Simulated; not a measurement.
# SrFeO2, PBE +U: a self-consistent calculation at fixed positions

Program: an electronic-structure code (development build), plane waves with its own PAW datasets. The cell is strained, with displaced atoms. It was generated, and needn't be a real material.

## Input

Lengths are in Å, energies in eV and positions fractional. Keys for the starting density, mixing and convergence are left out.

```yaml
crystal:
  lattice:
    - [3.938383, 0.051896, 0.078042]
    - [0.051896, 3.898079, 0.108902]
    - [0.067947, 0.094815, 3.487734]
  atoms:
    - { symbol: Sr, position: [0.543696, 0.481266, 0.543043] }
    - { symbol: Fe, position: [0.97803, 0.980748, 0.016709] }
    - { symbol: O, position: [0.4655, 0.016812, 0.057717] }
    - { symbol: O, position: [0.008358, 0.481302, 0.001346] }
kpoints:
  mp_grid: { grid: [5, 5, 5], shift: [0.0, 0.0, 0.0] }
magnetization:
  spin_polarized: true
scf:
  occupations: { method: fermi_dirac }
hamiltonian:
  pseudopotentials: { kind: paw }
  xc: pbe
  hubbard:
    projectors: all-electron-ortho-atomic
    sites: [{ species: Fe, l: d, u_eff: 5.17 }]
basis:
  ecutwfc: 420
```

## Result

- Free energy: -9159.9943 eV per cell, -2289.9986 eV per atom (its zero depends on the PAW datasets)
- Energy extrapolated to zero smearing: -9159.9910 eV per cell
- Valence electrons: 38
- k-points at the start of the run: 63
- Spin: collinear
- Total spin moment of the cell: about 4.0 μB

Electrons near each atom are the smooth valence density's integral over a sphere (radii in Å: Sr 1.40, Fe 1.40, O 0.95). The spheres may overlap, only waves up to 11 Å⁻¹ are summed, and the values aren't ionic charges. The spin moments are the program's own, from other spheres that don't overlap.

| Atom | Electrons | Spin moment, μB |
|---|---|---|
| Sr 1 | 8.18 | 0.00 |
| Fe 2 | 15.89 | 3.29 |
| O 3 | 5.73 | 0.11 |
| O 4 | 5.74 | 0.11 |

Eigenvalues of the Hubbard occupation matrices (spin up; spin down):

- Fe 2 3d: 0.96 0.98 1.00 1.00 1.00; 0.05 0.05 0.09 0.20 0.90

Long-wave Fourier components of the smooth valence density, as its integral over the cell times exp(-iG·r), in electrons:

| h k l | d, Å | Re | Im |
|---|---|---|---|
| 1 0 0 | 3.935 | 6.84 | 2.04 |
| 0 1 0 | 3.893 | 6.58 | -0.33 |
| 0 0 1 | 3.482 | 16.4 | -1.61 |
| 1 1 0 | 2.803 | 6.10 | 1.35 |
| 1 -1 0 | 2.734 | 6.32 | -2.04 |
| 0 1 1 | 2.668 | 14.0 | -2.79 |
| 1 0 1 | 2.659 | 13.9 | -1.33 |
| 1 0 -1 | 2.560 | 14.3 | 0.06 |
| 0 1 -1 | 2.528 | 13.2 | 4.18 |
| 1 1 1 | 2.257 | -0.50 | 3.39 |
| 1 -1 -1 | 2.162 | 0.26 | -0.14 |
| 1 -1 1 | 2.138 | 0.17 | 1.60 |
| 1 1 -1 | 2.116 | -0.55 | 1.13 |
| 2 0 0 | 1.968 | 15.6 | 2.09 |

This state isn't known to be the ground state.
